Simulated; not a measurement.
# TiGaCo2, a composed functional: a self-consistent calculation at fixed positions

Program: an electronic-structure code (development build), plane waves with its own PAW datasets. The cell matches entry 1524094 of the Crystallography Open Database, at 1.027 times its volume per atom.

## Input

Lengths are in Å, energies in eV and positions fractional. Keys for the starting density, mixing and convergence are left out.

```yaml
crystal:
  lattice:
    - [0.0, 2.948248, 2.948248]
    - [2.948248, 0.0, 2.948248]
    - [2.948248, 2.948248, 0.0]
  atoms:
    - { symbol: Ti, position: [0.5, 0.5, 0.5], spin: 1.0 }
    - { symbol: Ga, position: [0.0, 0.0, 0.0], spin: 0.0 }
    - { symbol: Co, position: [0.25, 0.25, 0.25], spin: -3.0 }
    - { symbol: Co, position: [0.75, 0.75, 0.75], spin: 3.0 }
kpoints:
  mp_grid: { grid: [5, 5, 5], shift: [0, 0, 0] }
magnetization:
  spin_polarized: true
scf:
  occupations: { method: fermi_dirac }
hamiltonian:
  pseudopotentials: { kind: paw }
  xc:
    exchange: pbe
    correlation: pbe
    exx: { coeff: 0.351, omega: 0.29 }
basis:
  ecutwfc: 420
```

## Result

- Free energy: -16531.8683 eV per cell, -4132.9671 eV per atom (its zero depends on the PAW datasets)
- Energy extrapolated to zero smearing: -16531.8445 eV per cell
- Valence electrons: 59
- k-points at the start of the run: 10
- Spin: collinear
- Total spin moment of the cell: about 0.0 μB

Electrons near each atom are the smooth valence density's integral over a sphere (radii in Å: Ti 1.40, Ga 1.40, Co 1.39). The spheres may overlap, only waves up to 11 Å⁻¹ are summed, and the values aren't ionic charges. The spin moments are the program's own, from other spheres that don't overlap.

| Atom | Electrons | Spin moment, μB |
|---|---|---|
| Ti 1 | 11.31 | 0.00 |
| Ga 2 | 12.59 | 0.00 |
| Co 3 | 16.96 | -1.84 |
| Co 4 | 16.96 | 1.84 |

Long-wave Fourier components of the smooth valence density, as its integral over the cell times exp(-iG·r), in electrons:

| h k l | d, Å | Re | Im |
|---|---|---|---|
| 0 1 0 | 3.404 | 1.76 | 0.00 |
| 1 0 0 | 3.404 | 1.76 | 0.00 |
| 1 1 1 | 3.404 | 1.76 | 0.00 |
| 0 0 1 | 3.404 | 1.76 | 0.00 |
| 0 1 1 | 2.948 | -8.84 | 0.00 |
| 1 0 1 | 2.948 | -8.84 | 0.00 |
| 1 1 0 | 2.948 | -8.84 | 0.00 |
| 1 2 1 | 2.085 | 32.0 | 0.00 |
| 2 1 1 | 2.085 | 32.0 | 0.00 |
| 1 1 2 | 2.085 | 32.0 | 0.00 |
| 1 -1 0 | 2.085 | 32.0 | 0.00 |
| 0 1 -1 | 2.085 | 32.0 | 0.00 |
| 1 0 -1 | 2.085 | 32.0 | 0.00 |
| 0 1 2 | 1.778 | 2.28 | 0.00 |

This state isn't known to be the ground state.
